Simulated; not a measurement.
# Pt3Sm, PBE +U: a self-consistent calculation at fixed positions

Program: an electronic-structure code (development build), plane waves with its own PAW datasets. The cell is a known structure type with other elements put in, then strained and with its atoms displaced. It was generated, and needn't be a real material.

## Input

Lengths are in Å, energies in eV and positions fractional. Keys for the starting density, mixing and convergence are left out.

```yaml
crystal:
  lattice:
    - [4.293062, -0.000918, 0.112589]
    - [-0.000918, 4.324445, -0.025573]
    - [0.112589, -0.025573, 4.119956]
  atoms:
    - { symbol: Pt, position: [0.005047, 0.523757, 0.504076] }
    - { symbol: Pt, position: [0.512514, 0.990255, 0.472025] }
    - { symbol: Pt, position: [0.483627, 0.502749, 0.013796] }
    - { symbol: Sm, position: [0.027068, 0.993007, 0.997958] }
kpoints:
  mp_grid: { grid: [4, 4, 5], shift: [0.5, 0.5, 0.5] }
magnetization:
  spin_polarized: true
scf:
  occupations: { method: fermi_dirac }
hamiltonian:
  pseudopotentials: { kind: paw }
  xc: pbe
  hubbard:
    projectors: all-electron-ortho-atomic
    sites: [{ species: Sm, l: f, u_eff: 2.16 }]
basis:
  ecutwfc: 420
```

## Result

- Free energy: -45815.6523 eV per cell, -11453.9131 eV per atom (its zero depends on the PAW datasets)
- Energy extrapolated to zero smearing: -45815.5883 eV per cell
- Valence electrons: 70
- k-points at the start of the run: 40
- Spin: collinear
- Total spin moment of the cell: about 5.1 μB

Electrons near each atom are the smooth valence density's integral over a sphere (radii in Å: Pt 1.40, Sm 1.40). The spheres may overlap, only waves up to 11 Å⁻¹ are summed, and the values aren't ionic charges. The spin moments are the program's own, from other spheres that don't overlap.

| Atom | Electrons | Spin moment, μB |
|---|---|---|
| Pt 1 | 16.88 | -0.07 |
| Pt 2 | 16.88 | -0.08 |
| Pt 3 | 16.87 | -0.07 |
| Sm 4 | 13.83 | 5.15 |

Eigenvalues of the Hubbard occupation matrices (spin up; spin down):

- Sm 4 4f: 0.07 0.18 1.00 1.00 1.00 1.00 1.00; 0.01 0.01 0.01 0.01 0.01 0.01 0.02

Long-wave Fourier components of the smooth valence density, as its integral over the cell times exp(-iG·r), in electrons:

| h k l | d, Å | Re | Im |
|---|---|---|---|
| 0 1 0 | 4.324 | -2.39 | 3.69 |
| 1 0 0 | 4.288 | -2.56 | -2.73 |
| 0 0 1 | 4.115 | -2.33 | -3.08 |
| 1 0 1 | 3.052 | -2.37 | 0.13 |
| 1 1 0 | 3.045 | -2.18 | 2.04 |
| 1 -1 0 | 3.045 | -2.35 | -0.32 |
| 0 1 -1 | 2.999 | -2.20 | -0.56 |
| 0 1 1 | 2.963 | -2.02 | -2.80 |
| 1 0 -1 | 2.893 | -2.46 | -6.08 |
| 1 -1 1 | 2.504 | 33.6 | 0.04 |
| 1 1 1 | 2.483 | 33.0 | -1.21 |
| 1 1 -1 | 2.414 | 31.7 | -2.42 |
| 1 -1 -1 | 2.395 | 31.0 | -1.16 |
| 0 2 0 | 2.162 | 27.1 | -0.99 |

This state isn't known to be the ground state. An open f shell has many self-consistent states, and a run often ends in a higher one.
